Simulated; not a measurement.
# O4Ir2, PBE: a self-consistent calculation at fixed positions

Program: an electronic-structure code (development build), plane waves with its own PAW datasets. The cell is a known structure type with other elements put in, at an estimated volume. It was generated, and needn't be a real material.

## Input

Lengths are in Å, energies in eV and positions fractional. Keys for the starting density, mixing and convergence are left out.

```yaml
crystal:
  lattice:
    - [0.0, 4.690726, 4.690726]
    - [2.345363, 0.0, 2.345363]
    - [2.345363, 2.345363, 0.0]
  atoms:
    - { symbol: O, position: [0.125, 0.25, 0.25] }
    - { symbol: O, position: [0.625, 0.25, 0.25] }
    - { symbol: O, position: [0.375, 0.75, 0.75] }
    - { symbol: O, position: [0.875, 0.75, 0.75] }
    - { symbol: Ir, position: [0.0, 0.0, 0.0], spin: 1.0 }
    - { symbol: Ir, position: [0.5, 0.0, 0.0], spin: 1.0 }
kpoints:
  mp_grid: { grid: [4, 7, 7], shift: [0.5, 0.5, 0.5] }
magnetization:
  spin_polarized: true
scf:
  occupations: { method: fermi_dirac }
hamiltonian:
  pseudopotentials: { kind: paw }
  xc: pbe
basis:
  ecutwfc: 420
```

## Result

- Free energy: -26131.0900 eV per cell, -4355.1817 eV per atom (its zero depends on the PAW datasets)
- Energy extrapolated to zero smearing: -26131.0459 eV per cell
- Valence electrons: 58
- k-points at the start of the run: 56
- Spin: collinear, with every site's spin moment under 0.01 μB

Electrons near each atom are the smooth valence density's integral over a sphere (radii in Å: O 0.95, Ir 1.40). The spheres may overlap, only waves up to 11 Å⁻¹ are summed, and the values aren't ionic charges.

| Atom | Electrons |
|---|---|
| O 1 | 5.85 |
| O 2 | 5.85 |
| O 3 | 5.85 |
| O 4 | 5.85 |
| Ir 5 | 16.79 |
| Ir 6 | 16.79 |

Long-wave Fourier components of the smooth valence density, as its integral over the cell times exp(-iG·r), in electrons:

| h k l | d, Å | Re | Im |
|---|---|---|---|
| 0 0 1 | 2.708 | 17.8 | 0.00 |
| 0 1 0 | 2.708 | 17.8 | 0.00 |
| 2 0 0 | 2.708 | 17.8 | 0.00 |
| 2 1 1 | 2.708 | 17.8 | 0.00 |
| 0 1 1 | 2.345 | 0.35 | 0.00 |
| 2 0 1 | 2.345 | 0.36 | 0.00 |
| 2 1 0 | 2.345 | 0.36 | 0.00 |
| 2 2 1 | 1.658 | 16.6 | 0.00 |
| 4 1 1 | 1.658 | 16.6 | 0.00 |
| 0 1 -1 | 1.658 | 16.6 | 0.00 |
| 2 0 -1 | 1.658 | 16.6 | 0.00 |
| 2 1 2 | 1.658 | 16.6 | 0.00 |
| 2 -1 0 | 1.658 | 16.6 | 0.00 |
| 0 1 2 | 1.414 | 4.83 | 0.00 |

This state isn't known to be the ground state.
